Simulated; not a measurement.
# CoTe3C4, r2SCAN0: a self-consistent calculation at fixed positions

Program: an electronic-structure code (development build), plane waves with its own PAW datasets. The cell is a known structure type with other elements put in, then strained and with its atoms displaced. It was generated, and needn't be a real material.

## Input

Lengths are in Å, energies in eV and positions fractional. Keys for the starting density, mixing and convergence are left out.

```yaml
crystal:
  lattice:
    - [-0.053753, 5.021856, -0.015024]
    - [3.811935, -0.041709, 0.010309]
    - [1.860874, 2.510674, -6.870093]
  atoms:
    - { symbol: Co, position: [0.005142, 0.529117, 0.004381] }
    - { symbol: Te, position: [0.517345, 0.002235, 0.995371] }
    - { symbol: Te, position: [0.806154, 0.79893, 0.37763] }
    - { symbol: Te, position: [0.209267, 0.186457, 0.610315] }
    - { symbol: C, position: [0.447152, 0.62407, 0.752936] }
    - { symbol: C, position: [0.760361, 0.662054, 0.76581] }
    - { symbol: C, position: [0.540296, 0.337298, 0.24882] }
    - { symbol: C, position: [0.187331, 0.364393, 0.269801] }
kpoints:
  mp_grid: { grid: [3, 3, 2], shift: [0, 0, 0] }
magnetization:
  spin_polarized: false
scf:
  occupations: { method: fermi_dirac }
hamiltonian:
  pseudopotentials: { kind: paw }
  xc: r2scan0
basis:
  ecutwfc: 500
```

## Result

The hybrid ran on the mesh above. Its free energy and density were then corrected to a 4×5×3 mesh, by adding the change that an r2SCAN run showed between the two meshes.

- Free energy: -27099.6437 eV per cell, -3387.4555 eV per atom (its zero depends on the PAW datasets)
- Valence electrons: 81
- k-points at the start of the run: 10
- Spin: not polarised

Electrons near each atom are the smooth valence density's integral over a sphere (radii in Å: Co 1.39, Te 1.40, C 1.06). The spheres may overlap, only waves up to 11 Å⁻¹ are summed, and the values aren't ionic charges.

| Atom | Electrons |
|---|---|
| Co 1 | 16.17 |
| Te 2 | 13.92 |
| Te 3 | 13.82 |
| Te 4 | 13.86 |
| C 5 | 3.55 |
| C 6 | 3.55 |
| C 7 | 3.44 |
| C 8 | 3.43 |

Long-wave Fourier components of the smooth valence density, as its integral over the cell times exp(-iG·r), in electrons:

| h k l | d, Å | Re | Im |
|---|---|---|---|
| 0 0 1 | 6.868 | 9.02 | -0.81 |
| 1 0 1 | 4.725 | 8.33 | -0.24 |
| 1 0 0 | 4.707 | 5.38 | 0.47 |
| 0 1 0 | 3.678 | -1.79 | 2.60 |
| 0 1 1 | 3.667 | -3.18 | 3.97 |
| 0 0 2 | 3.434 | 15.8 | 1.16 |
| 1 0 2 | 3.393 | -11.9 | -1.01 |
| 1 0 -1 | 3.373 | -11.1 | 4.12 |
| 1 -1 0 | 3.068 | 1.25 | -2.20 |
| 1 1 1 | 3.005 | 1.36 | 4.91 |
| 0 1 -1 | 2.937 | -12.3 | 1.99 |
| 0 1 2 | 2.922 | -13.9 | 0.82 |
| 1 -1 1 | 2.809 | -33.9 | 0.53 |
| 1 -1 -1 | 2.793 | -33.1 | -0.70 |

This state isn't known to be the ground state.
